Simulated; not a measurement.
# Yb3ClIn, PBE0: a self-consistent calculation at fixed positions

Program: an electronic-structure code (development build), plane waves with its own PAW datasets. The cell is a known structure type with other elements put in, at an estimated volume. It was generated, and needn't be a real material.

## Input

Lengths are in Å, energies in eV and positions fractional. Keys for the starting density, mixing and convergence are left out.

```yaml
crystal:
  lattice:
    - [5.04897768, 0.0, 0.0]
    - [0.0, 5.04897768, 0.0]
    - [0.0, 0.0, 5.04897768]
  atoms:
    - { symbol: Yb, position: [0.5, 0.5, 0.0], spin: 1.0 }
    - { symbol: Yb, position: [0.0, 0.5, 0.5], spin: 1.0 }
    - { symbol: Yb, position: [0.5, 0.0, 0.5], spin: 1.0 }
    - { symbol: Cl, position: [0.5, 0.5, 0.5] }
    - { symbol: In, position: [0.0, 0.0, 0.0] }
kpoints:
  mp_grid: { grid: [2, 2, 2], shift: [0, 0, 0] }
magnetization:
  spin_polarized: true
scf:
  occupations: { method: fermi_dirac }
hamiltonian:
  pseudopotentials: { kind: paw }
  xc: pbe0
basis:
  ecutwfc: 420
```

## Result

The hybrid ran on the mesh above. Its free energy and density were then corrected to a 4×4×4 mesh, by adding the change that a PBE run showed between the two meshes.

- Free energy: -48059.1591 eV per cell, -9611.8318 eV per atom (its zero depends on the PAW datasets)
- Valence electrons: 92
- k-points at the start of the run: 4
- Spin: collinear, with every site's spin moment under 0.01 μB

Electrons near each atom are the smooth valence density's integral over a sphere (radii in Å: Yb 1.40, Cl 1.28, In 1.40). The spheres may overlap, only waves up to 11 Å⁻¹ are summed, and the values aren't ionic charges.

| Atom | Electrons |
|---|---|
| Yb 1 | 22.25 |
| Yb 2 | 22.25 |
| Yb 3 | 22.25 |
| Cl 4 | 6.64 |
| In 5 | 11.44 |

Long-wave Fourier components of the smooth valence density, as its integral over the cell times exp(-iG·r), in electrons:

| h k l | d, Å | Re | Im |
|---|---|---|---|
| 0 0 1 | 5.049 | -15.2 | 0.00 |
| 0 1 0 | 5.049 | -15.2 | 0.00 |
| 1 0 0 | 5.049 | -15.2 | 0.00 |
| 0 1 1 | 3.570 | -5.13 | 0.00 |
| 0 1 -1 | 3.570 | -5.13 | 0.00 |
| 1 0 1 | 3.570 | -5.13 | 0.00 |
| 1 0 -1 | 3.570 | -5.13 | 0.00 |
| 1 1 0 | 3.570 | -5.13 | 0.00 |
| 1 -1 0 | 3.570 | -5.13 | 0.00 |
| 1 1 1 | 2.915 | 52.8 | 0.00 |
| 1 1 -1 | 2.915 | 52.8 | 0.00 |
| 1 -1 1 | 2.915 | 52.8 | 0.00 |
| 1 -1 -1 | 2.915 | 52.8 | 0.00 |
| 0 0 2 | 2.525 | 53.3 | 0.00 |

This state isn't known to be the ground state.
